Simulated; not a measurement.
# Au2Sr2Sb2, PBE: a self-consistent calculation at fixed positions

Program: an electronic-structure code (development build), plane waves with its own PAW datasets. The cell is strained, with displaced atoms. It was generated, and needn't be a real material.

## Input

Lengths are in Å, energies in eV and positions fractional. Keys for the starting density, mixing and convergence are left out.

```yaml
crystal:
  lattice:
    - [2.320492, 4.120248, -0.073452]
    - [-2.425961, 4.181141, 0.000512]
    - [-0.137668, -0.078383, 8.983035]
  atoms:
    - { symbol: Au, position: [0.003923, 0.013254, 0.994124] }
    - { symbol: Au, position: [0.014668, 0.967943, 0.497172] }
    - { symbol: Sr, position: [0.349354, 0.337333, 0.245701] }
    - { symbol: Sr, position: [0.685092, 0.637236, 0.758021] }
    - { symbol: Sb, position: [0.309578, 0.338096, 0.75586] }
    - { symbol: Sb, position: [0.652214, 0.663639, 0.261267] }
kpoints:
  mp_grid: { grid: [5, 4, 2], shift: [0.5, 0.5, 0.0] }
magnetization:
  spin_polarized: false
scf:
  occupations: { method: gaussian, width: 0.2227 }
  lower_state_search: "off"
hamiltonian:
  pseudopotentials: { kind: paw }
  xc: pbe
basis:
  ecutwfc: 420
```

## Result

- Free energy: -46354.0461 eV per cell, -7725.6743 eV per atom (its zero depends on the PAW datasets)
- Energy extrapolated to zero smearing: -46354.0169 eV per cell
- Valence electrons: 88
- k-points at the start of the run: 20
- Spin: not polarised

Electrons near each atom are the smooth valence density's integral over a sphere (radii in Å: Au 1.40, Sr 1.40, Sb 1.40). The spheres may overlap, only waves up to 11 Å⁻¹ are summed, and the values aren't ionic charges.

| Atom | Electrons |
|---|---|
| Au 1 | 17.66 |
| Au 2 | 17.63 |
| Sr 3 | 8.29 |
| Sr 4 | 8.32 |
| Sb 5 | 13.26 |
| Sb 6 | 13.25 |

Long-wave Fourier components of the smooth valence density, as the integral over the cell of the density times exp(-iG·r), in electrons:

| h k l | d, Å | Re | Im |
|---|---|---|---|
| 0 0 1 | 8.979 | 0.20 | 0.36 |
| 0 0 2 | 4.489 | -6.20 | 4.47 |
| 0 1 0 | 4.165 | 10.0 | 1.18 |
| 1 1 0 | 4.149 | 12.8 | -1.11 |
| 1 0 0 | 4.073 | 12.6 | -2.27 |
| 0 1 1 | 3.805 | 8.78 | -5.43 |
| 1 1 -1 | 3.793 | 7.21 | -0.04 |
| 1 0 -1 | 3.760 | -8.13 | -3.45 |
| 0 1 -1 | 3.752 | -8.47 | -4.20 |
| 1 1 1 | 3.741 | -7.45 | -4.26 |
| 1 0 1 | 3.660 | 8.34 | 3.63 |
| 0 1 2 | 3.082 | 37.6 | 1.95 |
| 1 1 -2 | 3.075 | 35.4 | 0.56 |
| 1 0 -2 | 3.072 | 37.9 | -1.11 |

This state isn't known to be the ground state.
